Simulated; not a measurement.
# Ho4Ba2Ni2O10N, PBE +U: a self-consistent calculation at fixed positions

Program: an electronic-structure code (development build), plane waves with its own PAW datasets. The cell is a crystal's, with a point defect. It was generated, and needn't be a real material.

## Input

Lengths are in Å, energies in eV and positions fractional. Keys for the starting density, mixing and convergence are left out.

```yaml
crystal:
  lattice:
    - [2.151753, 2.615086, 5.465241]
    - [4.032982, -5.688223, 0.323044]
    - [1.949488, 3.117848, -5.653536]
  atoms:
    - { symbol: Ho, position: [0.449994, 0.24317, 0.064605], spin: 4.0 }
    - { symbol: Ho, position: [0.956779, 0.748722, 0.531321], spin: 4.0 }
    - { symbol: Ho, position: [0.033728, 0.226372, 0.427356], spin: 4.0 }
    - { symbol: Ho, position: [0.531176, 0.739735, 0.9444], spin: 4.0 }
    - { symbol: Ba, position: [0.506383, 0.996774, 0.501502] }
    - { symbol: Ba, position: [0.982605, 0.507929, 0.987661] }
    - { symbol: Ni, position: [0.99511, 0.000244, 0.993689], spin: 2.0 }
    - { symbol: Ni, position: [0.520529, 0.485402, 0.516177], spin: 2.0 }
    - { symbol: O, position: [0.766813, 0.374772, 0.478845] }
    - { symbol: O, position: [0.25981, 0.878665, 0.956793] }
    - { symbol: O, position: [0.02928, 0.115105, 0.724729] }
    - { symbol: O, position: [0.523662, 0.627629, 0.232786] }
    - { symbol: O, position: [0.718779, 0.130257, 0.022374] }
    - { symbol: O, position: [0.239481, 0.63349, 0.528707] }
    - { symbol: O, position: [0.487923, 0.38785, 0.789756] }
    - { symbol: O, position: [0.970642, 0.868381, 0.260113] }
    - { symbol: O, position: [0.245958, 0.238153, 0.248623] }
    - { symbol: O, position: [0.749851, 0.767498, 0.766127] }
    - { symbol: "N", position: [0.761029, 0.52051, 0.172733] }
kpoints:
  mp_grid: { grid: [3, 3, 3], shift: [0.5, 0.5, 0.5] }
magnetization:
  spin_polarized: true
scf:
  occupations: { method: fermi_dirac }
hamiltonian:
  pseudopotentials: { kind: paw }
  xc: pbe
  hubbard:
    sites:
      - { species: Ho, l: f, u_eff: 7.4 }
      - { species: Ni, l: d, u_eff: 6.2 }
    projectors: all-electron-ortho-atomic
basis:
  ecutwfc: 420
```

## Result

- Free energy: -74923.5108 eV per cell, -3943.3427 eV per atom (its zero depends on the PAW datasets)
- Energy extrapolated to zero smearing: -74923.4628 eV per cell
- Valence electrons: 205
- k-points at the start of the run: 14
- Spin: collinear

Electrons near each atom are the smooth valence density's integral over a sphere (radii in Å: Ho 1.40, Ba 1.40, Ni 1.38, O 0.95, N 1.02). The spheres may overlap, only waves up to 11 Å⁻¹ are summed, and the values aren't ionic charges. The spin moments are the program's own, from other spheres that don't overlap.

| Atom | Electrons | Spin moment, μB |
|---|---|---|
| Ho 1 | 19.07 | 3.90 |
| Ho 2 | 19.09 | 3.90 |
| Ho 3 | 18.90 | 3.94 |
| Ho 4 | 19.02 | 3.92 |
| Ba 5 | 7.37 | 0.00 |
| Ba 6 | 7.48 | 0.00 |
| Ni 7 | 17.76 | 1.64 |
| Ni 8 | 17.56 | 1.64 |
| O 9 | 5.70 | -0.02 |
| O 10 | 5.70 | 0.02 |
| O 11 | 5.62 | 0.02 |
| O 12 | 5.55 | 0.04 |
| O 13 | 5.69 | 0.01 |
| O 14 | 5.67 | -0.01 |
| O 15 | 5.59 | -0.17 |
| O 16 | 5.66 | 0.00 |
| O 17 | 5.79 | 0.04 |
| O 18 | 5.75 | 0.06 |
| N 19 | 4.67 | -0.44 |

Long-wave Fourier components of the smooth valence density, as its integral over the cell times exp(-iG·r), in electrons:

| h k l | d, Å | Re | Im |
|---|---|---|---|
| 0 1 0 | 6.573 | -1.21 | 0.55 |
| 0 0 1 | 5.769 | 3.16 | -5.58 |
| 1 0 0 | 5.650 | 0.34 | 7.49 |
| 1 0 -1 | 5.540 | -17.7 | 3.11 |
| 0 1 -1 | 5.260 | 49.1 | -0.81 |
| 1 -1 0 | 4.888 | 50.0 | -9.44 |
| 1 1 -1 | 4.416 | -0.88 | -7.07 |
| 1 -1 -1 | 4.077 | 5.61 | 2.39 |
| 1 1 0 | 3.861 | 21.6 | -5.83 |
| 0 1 1 | 3.773 | 8.02 | 1.61 |
| 1 -1 1 | 3.457 | -4.62 | 0.92 |
| 0 2 -1 | 3.361 | 6.52 | -6.67 |
| 1 0 1 | 3.330 | -26.0 | -5.27 |
| 0 2 0 | 3.287 | -26.5 | -5.67 |

This state isn't known to be the ground state. An open f shell has many self-consistent states, and a run often ends in a higher one.
